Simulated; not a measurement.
# Tl6Pr2, PBE: a self-consistent calculation at fixed positions

Program: an electronic-structure code (development build), plane waves with its own PAW datasets. The cell matches entry 1537772 of the Crystallography Open Database, at 0.990 times its volume per atom.

## Input

Lengths are in Å, energies in eV and positions fractional. Keys for the starting density, mixing and convergence are left out.

```yaml
crystal:
  lattice:
    - [9.47292521, 0.0, 0.0]
    - [0.0, 4.7364626, 0.0]
    - [0.0, 0.0, 4.7364626]
  atoms:
    - { symbol: Tl, position: [0.0, 0.5, 0.5] }
    - { symbol: Tl, position: [0.5, 0.5, 0.5] }
    - { symbol: Tl, position: [0.25, 0.0, 0.5] }
    - { symbol: Tl, position: [0.75, 0.0, 0.5] }
    - { symbol: Tl, position: [0.25, 0.5, 0.0] }
    - { symbol: Tl, position: [0.75, 0.5, 0.0] }
    - { symbol: Pr, position: [0.0, 0.0, 0.0], spin: 2.0 }
    - { symbol: Pr, position: [0.5, 0.0, 0.0], spin: -2.0 }
kpoints:
  mp_grid: { grid: [2, 4, 4], shift: [0.0, 0.5, 0.5] }
magnetization:
  spin_polarized: true
scf:
  occupations: { method: methfessel_paxton, width: 0.0476 }
hamiltonian:
  pseudopotentials: { kind: paw }
  xc: pbe
basis:
  ecutwfc: 420
```

## Result

- Free energy: -82536.0976 eV per cell, -10317.0122 eV per atom (its zero depends on the PAW datasets)
- Energy extrapolated to zero smearing: -82536.0986 eV per cell
- Valence electrons: 104
- k-points at the start of the run: 16 (the crystal's symmetry wasn't imposed)
- Spin: collinear
- Total spin moment of the cell: about 0.0 μB

Electrons near each atom are the smooth valence density's integral over a sphere (radii in Å: Tl 1.40, Pr 1.40). The spheres may overlap, only waves up to 11 Å⁻¹ are summed, and the values aren't ionic charges. The spin moments are the program's own, from other spheres that don't overlap.

| Atom | Electrons | Spin moment, μB |
|---|---|---|
| Tl 1 | 11.35 | 0.03 |
| Tl 2 | 11.35 | -0.03 |
| Tl 3 | 11.35 | 0.00 |
| Tl 4 | 11.35 | 0.00 |
| Tl 5 | 11.35 | 0.00 |
| Tl 6 | 11.35 | 0.00 |
| Pr 7 | 10.47 | 2.23 |
| Pr 8 | 10.47 | -2.23 |

Long-wave Fourier components of the smooth valence density, as its integral over the cell times exp(-iG·r), in electrons:

| h k l | d, Å | Re | Im |
|---|---|---|---|
| 2 0 0 | 4.737 | -1.78 | 0.00 |
| 0 0 1 | 4.737 | -1.81 | 0.00 |
| 0 1 0 | 4.737 | -1.81 | 0.00 |
| 2 0 1 | 3.349 | -2.59 | 0.00 |
| 2 0 -1 | 3.349 | -2.59 | 0.00 |
| 2 1 0 | 3.349 | -2.59 | 0.00 |
| 2 -1 0 | 3.349 | -2.59 | 0.00 |
| 0 1 1 | 3.349 | -2.62 | 0.00 |
| 0 1 -1 | 3.349 | -2.62 | 0.00 |
| 2 1 1 | 2.735 | 46.8 | 0.00 |
| 2 1 -1 | 2.735 | 46.8 | 0.00 |
| 2 -1 1 | 2.735 | 46.8 | 0.00 |
| 2 -1 -1 | 2.735 | 46.8 | 0.00 |
| 4 0 0 | 2.368 | 37.9 | 0.00 |

This state isn't known to be the ground state. An open f shell has many self-consistent states, and a run often ends in a higher one.
